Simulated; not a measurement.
# LiCa11O12, PBE +U: a self-consistent calculation at fixed positions

Program: an electronic-structure code (development build), plane waves with its own PAW datasets. The cell is a crystal's, with a point defect. It was generated, and needn't be a real material.

## Input

Lengths are in Å, energies in eV and positions fractional. Keys for the starting density, mixing and convergence are left out.

```yaml
crystal:
  lattice:
    - [0.0, 4.83529907, 4.83529907]
    - [4.83529907, 0.0, 4.83529907]
    - [7.2529486, 7.2529486, 0.0]
  atoms:
    - { symbol: Li, position: [0.989879868, 0.010120132, 0.006746755] }
    - { symbol: Ca, position: [0.0, 0.0, 0.333333333] }
    - { symbol: Ca, position: [0.989511137, 0.010488863, 0.660175034] }
    - { symbol: Ca, position: [0.989511137, 0.490262552, 0.006992575] }
    - { symbol: Ca, position: [0.0, 0.5, 0.333333333] }
    - { symbol: Ca, position: [0.0, 0.5, 0.666666667] }
    - { symbol: Ca, position: [0.5, 0.0, 0.0] }
    - { symbol: Ca, position: [0.5, 0.0, 0.333333333] }
    - { symbol: Ca, position: [0.509737448, 0.010488863, 0.660175034] }
    - { symbol: Ca, position: [0.509737448, 0.490262552, 0.006992575] }
    - { symbol: Ca, position: [0.5, 0.5, 0.333333333] }
    - { symbol: Ca, position: [0.510120132, 0.489879868, 0.659919912] }
    - { symbol: O, position: [0.25, 0.25, 0.166666667] }
    - { symbol: O, position: [0.25, 0.25, 0.5] }
    - { symbol: O, position: [0.259287588, 0.259287588, 0.827141608] }
    - { symbol: O, position: [0.259287588, 0.740712412, 0.172858392] }
    - { symbol: O, position: [0.25, 0.75, 0.5] }
    - { symbol: O, position: [0.259287588, 0.740712412, 0.827141608], spin: 1.0 }
    - { symbol: O, position: [0.740712412, 0.259287588, 0.172858392] }
    - { symbol: O, position: [0.75, 0.25, 0.5] }
    - { symbol: O, position: [0.740712412, 0.259287588, 0.827141608] }
    - { symbol: O, position: [0.740712412, 0.740712412, 0.172858392] }
    - { symbol: O, position: [0.75, 0.75, 0.5] }
    - { symbol: O, position: [0.75, 0.75, 0.833333333] }
kpoints:
  mp_grid: { grid: [3, 3, 2], shift: [0.0, 0.0, 0.5] }
magnetization:
  spin_polarized: true
scf:
  occupations: { method: gaussian, width: 0.0379 }
hamiltonian:
  pseudopotentials: { kind: paw }
  xc: pbe
  hubbard:
    projectors: all-electron-ortho-atomic
    sites: [{ species: O, l: p, u_eff: 7.89 }]
basis:
  ecutwfc: 420
```

## Result

- Free energy: -27015.0689 eV per cell, -1125.6279 eV per atom (its zero depends on the PAW datasets)
- Energy extrapolated to zero smearing: -27015.0689 eV per cell
- Valence electrons: 185
- k-points at the start of the run: 9
- Spin: collinear
- Total spin moment of the cell: about 1.0 μB

Electrons near each atom are the smooth valence density's integral over a sphere (radii in Å: Li 1.40, Ca 1.40, O 0.95). The spheres may overlap, only waves up to 11 Å⁻¹ are summed, and the values aren't ionic charges. The spin moments are the program's own, from other spheres that don't overlap.

| Atom | Electrons | Spin moment, μB |
|---|---|---|
| Li 1 | 2.42 | 0.00 |
| Ca 2 | 8.56 | 0.00 |
| Ca 3 | 8.58 | 0.00 |
| Ca 4 | 8.56 | 0.00 |
| Ca 5 | 8.56 | 0.00 |
| Ca 6 | 8.57 | 0.00 |
| Ca 7 | 8.56 | 0.00 |
| Ca 8 | 8.56 | 0.00 |
| Ca 9 | 8.57 | 0.00 |
| Ca 10 | 8.56 | 0.00 |
| Ca 11 | 8.66 | 0.00 |
| Ca 12 | 8.64 | 0.01 |
| O 13 | 5.77 | 0.00 |
| O 14 | 5.77 | 0.00 |
| O 15 | 5.75 | 0.01 |
| O 16 | 5.75 | 0.00 |
| O 17 | 5.77 | 0.00 |
| O 18 | 5.48 | 0.87 |
| O 19 | 5.77 | 0.00 |
| O 20 | 5.80 | 0.00 |
| O 21 | 5.75 | 0.01 |
| O 22 | 5.75 | 0.00 |
| O 23 | 5.77 | 0.00 |
| O 24 | 5.77 | 0.00 |

Long-wave Fourier components of the smooth valence density, as its integral over the cell times exp(-iG·r), in electrons:

| h k l | d, Å | Re | Im |
|---|---|---|---|
| 0 0 1 | 8.375 | -8.55 | -1.74 |
| 1 1 1 | 5.922 | -8.68 | -2.12 |
| 0 1 0 | 5.583 | -7.71 | -2.99 |
| 1 0 0 | 5.583 | -7.70 | 3.00 |
| 0 1 1 | 5.583 | -4.98 | -0.04 |
| 1 0 1 | 5.583 | -7.65 | 0.66 |
| 1 1 0 | 4.835 | -5.50 | 0.01 |
| 1 1 2 | 4.835 | -5.70 | -2.20 |
| 0 0 2 | 4.188 | -5.52 | -2.55 |
| 0 1 -1 | 4.062 | -7.58 | -0.83 |
| 1 0 -1 | 4.062 | -4.34 | 0.40 |
| 0 1 2 | 4.062 | -4.65 | 0.55 |
| 1 0 2 | 4.062 | -3.83 | 0.26 |
| 1 -1 0 | 3.419 | -4.06 | -0.55 |

This state isn't known to be the ground state.
